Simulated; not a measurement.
# HoPt6In2, PBE: a self-consistent calculation at fixed positions

Program: an electronic-structure code (development build), plane waves with its own PAW datasets. The cell is a stack of two films. It was generated, and needn't be a real material.

## Input

Lengths are in Å, energies in eV and positions fractional. Keys for the starting density, mixing and convergence are left out.

```yaml
crystal:
  lattice:
    - [3.566154, -0.003794, 0.051995]
    - [-0.515061, -3.517797, -0.06714]
    - [0.190616, 0.223998, 13.012084]
  atoms:
    - { symbol: Ho, position: [0.776472, 0.422865, 0.068894] }
    - { symbol: Pt, position: [0.924493, 0.490358, 0.276342] }
    - { symbol: Pt, position: [0.957693, 0.486946, 0.671514] }
    - { symbol: Pt, position: [0.444484, 0.500022, 0.476273] }
    - { symbol: Pt, position: [0.437529, 0.44741, 0.874964] }
    - { symbol: Pt, position: [0.471184, 0.010944, 0.273142] }
    - { symbol: Pt, position: [0.414218, 0.980424, 0.684735] }
    - { symbol: In, position: [0.980542, 0.987289, 0.471396] }
    - { symbol: In, position: [0.946192, 0.985662, 0.874002] }
kpoints:
  mp_grid: { grid: [5, 5, 2], shift: [0.5, 0.0, 0.0] }
magnetization:
  spin_polarized: false
scf:
  occupations: { method: fermi_dirac }
  lower_state_search: "off"
hamiltonian:
  pseudopotentials: { kind: paw }
  xc: pbe
basis:
  ecutwfc: 420
```

## Result

- Free energy: -97645.3349 eV per cell, -10849.4817 eV per atom (its zero depends on the PAW datasets)
- Energy extrapolated to zero smearing: -97644.8945 eV per cell
- Valence electrons: 155
- k-points at the start of the run: 26
- Spin: not polarised

Electrons near each atom are the smooth valence density's integral over a sphere (radii in Å: Ho 1.40, Pt 1.40, In 1.40). The spheres may overlap, only waves up to 11 Å⁻¹ are summed, and the values aren't ionic charges.

| Atom | Electrons |
|---|---|
| Ho 1 | 19.01 |
| Pt 2 | 17.48 |
| Pt 3 | 17.37 |
| Pt 4 | 17.32 |
| Pt 5 | 17.43 |
| Pt 6 | 17.41 |
| Pt 7 | 17.39 |
| In 8 | 12.04 |
| In 9 | 12.15 |

Long-wave Fourier components of the smooth valence density, as its integral over the cell times exp(-iG·r), in electrons:

| h k l | d, Å | Re | Im |
|---|---|---|---|
| 0 0 1 | 13.002 | -10.6 | 4.80 |
| 0 0 2 | 6.501 | -12.4 | 6.57 |
| 0 0 3 | 4.334 | 6.14 | 8.87 |
| 1 0 0 | 3.528 | -3.97 | 9.98 |
| 0 1 0 | 3.517 | -20.4 | -10.7 |
| 1 0 1 | 3.426 | 14.7 | 14.2 |
| 0 1 -1 | 3.424 | -6.67 | -13.0 |
| 1 0 -1 | 3.385 | -11.6 | 16.5 |
| 0 1 1 | 3.366 | -11.6 | -5.03 |
| 0 0 4 | 3.251 | 7.33 | 6.72 |
| 0 1 -2 | 3.138 | -11.8 | -9.40 |
| 1 0 2 | 3.133 | 10.4 | -1.74 |
| 1 0 -2 | 3.070 | -9.90 | 12.5 |
| 0 1 2 | 3.050 | -14.5 | 3.91 |

This state isn't known to be the ground state.
